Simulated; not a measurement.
# Rh6B4Ce2, PBE: a self-consistent calculation at fixed positions

Program: an electronic-structure code (development build), plane waves with its own PAW datasets. The cell matches entry 1533605 of the Crystallography Open Database, at 1.031 times its volume per atom.

## Input

Lengths are in Å, energies in eV and positions fractional. Keys for the starting density, mixing and convergence are left out.

```yaml
crystal:
  lattice:
    - [2.76278809, 4.7852904, 0.0]
    - [8.28836427, -4.7852904, 0.0]
    - [0.0, 0.0, 3.11129335]
  atoms:
    - { symbol: Rh, position: [0.25, 0.75, 0.5] }
    - { symbol: Rh, position: [0.75, 0.25, 0.5] }
    - { symbol: Rh, position: [0.25, 0.25, 0.5] }
    - { symbol: Rh, position: [0.75, 0.75, 0.5] }
    - { symbol: Rh, position: [0.0, 0.5, 0.5] }
    - { symbol: Rh, position: [0.5, 0.0, 0.5] }
    - { symbol: B, position: [0.0, 0.3333, 0.0] }
    - { symbol: B, position: [0.5, 0.8333, 0.0] }
    - { symbol: B, position: [0.49995, 0.16665, 0.0] }
    - { symbol: B, position: [0.99995, 0.66665, 0.0] }
    - { symbol: Ce, position: [0.0, 0.0, 0.0] }
    - { symbol: Ce, position: [0.5, 0.5, 0.0] }
kpoints:
  mp_grid: { grid: [3, 2, 6], shift: [0.0, 0.0, 0.5] }
magnetization:
  spin_polarized: true
scf:
  occupations: { method: fermi_dirac }
hamiltonian:
  pseudopotentials: { kind: paw }
  xc: pbe
basis:
  ecutwfc: 420
```

## Result

- Free energy: -52200.4595 eV per cell, -4350.0383 eV per atom (its zero depends on the PAW datasets)
- Energy extrapolated to zero smearing: -52200.2523 eV per cell
- Valence electrons: 138
- k-points at the start of the run: 12
- Spin: collinear
- Total spin moment of the cell: about 1.5 μB

Electrons near each atom are the smooth valence density's integral over a sphere (radii in Å: Rh 1.40, B 1.15, Ce 1.40). The spheres may overlap, only waves up to 11 Å⁻¹ are summed, and the values aren't ionic charges. The spin moments are the program's own, from other spheres that don't overlap.

| Atom | Electrons | Spin moment, μB |
|---|---|---|
| Rh 1 | 16.55 | -0.01 |
| Rh 2 | 16.55 | -0.01 |
| Rh 3 | 16.55 | -0.01 |
| Rh 4 | 16.55 | -0.01 |
| Rh 5 | 16.56 | -0.01 |
| Rh 6 | 16.56 | -0.01 |
| B 7 | 2.94 | 0.00 |
| B 8 | 2.94 | 0.00 |
| B 9 | 2.94 | 0.00 |
| B 10 | 2.94 | 0.00 |
| Ce 11 | 9.43 | 0.69 |
| Ce 12 | 9.43 | 0.69 |

Long-wave Fourier components of the smooth valence density, as its integral over the cell times exp(-iG·r), in electrons:

| h k l | d, Å | Re | Im |
|---|---|---|---|
| 1 -1 0 | 4.785 | -16.4 | 0.00 |
| 0 2 0 | 4.785 | -16.4 | 0.00 |
| 1 1 0 | 4.785 | -16.4 | 0.00 |
| 0 0 1 | 3.111 | -50.7 | 0.00 |
| 1 -3 0 | 2.763 | -7.66 | 0.00 |
| 2 0 0 | 2.763 | -7.67 | 0.00 |
| 1 3 0 | 2.763 | -7.66 | 0.00 |
| 1 -1 1 | 2.608 | 23.5 | 0.00 |
| 1 -1 -1 | 2.608 | 23.5 | 0.00 |
| 0 2 1 | 2.608 | 23.5 | 0.00 |
| 0 2 -1 | 2.608 | 23.5 | 0.00 |
| 1 1 1 | 2.608 | 23.5 | 0.00 |
| 1 1 -1 | 2.608 | 23.5 | 0.00 |
| 2 -2 0 | 2.393 | 54.8 | 0.00 |

This state isn't known to be the ground state. An open f shell has many self-consistent states, and a run often ends in a higher one.
